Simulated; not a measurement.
# Cs4S4Be2, r2SCAN: a self-consistent calculation at fixed positions

Program: an electronic-structure code (development build), plane waves with its own PAW datasets. The cell is a known structure type with other elements put in, at an estimated volume. It was generated, and needn't be a real material.

## Input

Lengths are in Å, energies in eV and positions fractional. Keys for the starting density, mixing and convergence are left out.

```yaml
crystal:
  lattice:
    - [0.0, 0.0, 6.634014]
    - [7.399727, 0.0, 0.0]
    - [3.699863, 7.061475, -3.317007]
  atoms:
    - { symbol: Cs, position: [0.14641, 0.18569, 0.29282] }
    - { symbol: Cs, position: [0.85359, 0.81431, 0.70718] }
    - { symbol: Cs, position: [0.35359, 0.47851, 0.70718] }
    - { symbol: Cs, position: [0.64641, 0.52149, 0.29282] }
    - { symbol: S, position: [0.89905, 0.28505, 0.7981] }
    - { symbol: S, position: [0.10095, 0.71495, 0.2019] }
    - { symbol: S, position: [0.60095, 0.08315, 0.2019] }
    - { symbol: S, position: [0.39905, 0.91685, 0.7981] }
    - { symbol: Be, position: [0.25, 0.0, 0.0] }
    - { symbol: Be, position: [0.75, 0.0, 0.0] }
kpoints:
  mp_grid: { grid: [3, 3, 3], shift: [0.0, 0.0, 0.0] }
magnetization:
  spin_polarized: false
scf:
  occupations: { method: fermi_dirac, width: 0.0244 }
  lower_state_search: "off"
hamiltonian:
  pseudopotentials: { kind: paw }
  xc: r2scan
basis:
  ecutwfc: 500
```

## Result

- Free energy: -26563.5632 eV per cell, -2656.3563 eV per atom (its zero depends on the PAW datasets)
- Energy extrapolated to zero smearing: -26563.5632 eV per cell
- Valence electrons: 64
- k-points at the start of the run: 8
- Spin: not polarised

Electrons near each atom are the smooth valence density's integral over a sphere (radii in Å: Cs 1.40, S 1.32, Be 1.31). The spheres may overlap, only waves up to 11 Å⁻¹ are summed, and the values aren't ionic charges.

| Atom | Electrons |
|---|---|
| Cs 1 | 6.69 |
| Cs 2 | 6.69 |
| Cs 3 | 6.69 |
| Cs 4 | 6.69 |
| S 5 | 5.20 |
| S 6 | 5.20 |
| S 7 | 5.20 |
| S 8 | 5.20 |
| Be 9 | 1.16 |
| Be 10 | 1.16 |

Long-wave Fourier components of the smooth valence density, as its integral over the cell times exp(-iG·r), in electrons:

| h k l | d, Å | Re | Im |
|---|---|---|---|
| 0 0 1 | 7.061 | 1.90 | 0.00 |
| 0 1 0 | 6.554 | 1.48 | 0.00 |
| 0 1 1 | 6.554 | 1.48 | 0.00 |
| 1 1 -1 | 4.048 | 1.86 | 0.00 |
| 1 -1 0 | 4.048 | 1.86 | 0.00 |
| 1 1 1 | 4.048 | -1.86 | 0.00 |
| 1 -1 -2 | 4.048 | -1.86 | 0.00 |
| 0 1 2 | 3.972 | 7.76 | 0.00 |
| 0 1 -1 | 3.972 | 7.76 | 0.00 |
| 0 2 1 | 3.700 | -17.2 | 0.00 |
| 0 0 2 | 3.531 | -23.7 | 0.00 |
| 2 0 -1 | 3.317 | 26.1 | 0.00 |
| 0 2 0 | 3.277 | 0.25 | 0.00 |
| 0 2 2 | 3.277 | 0.25 | 0.00 |

This state isn't known to be the ground state.
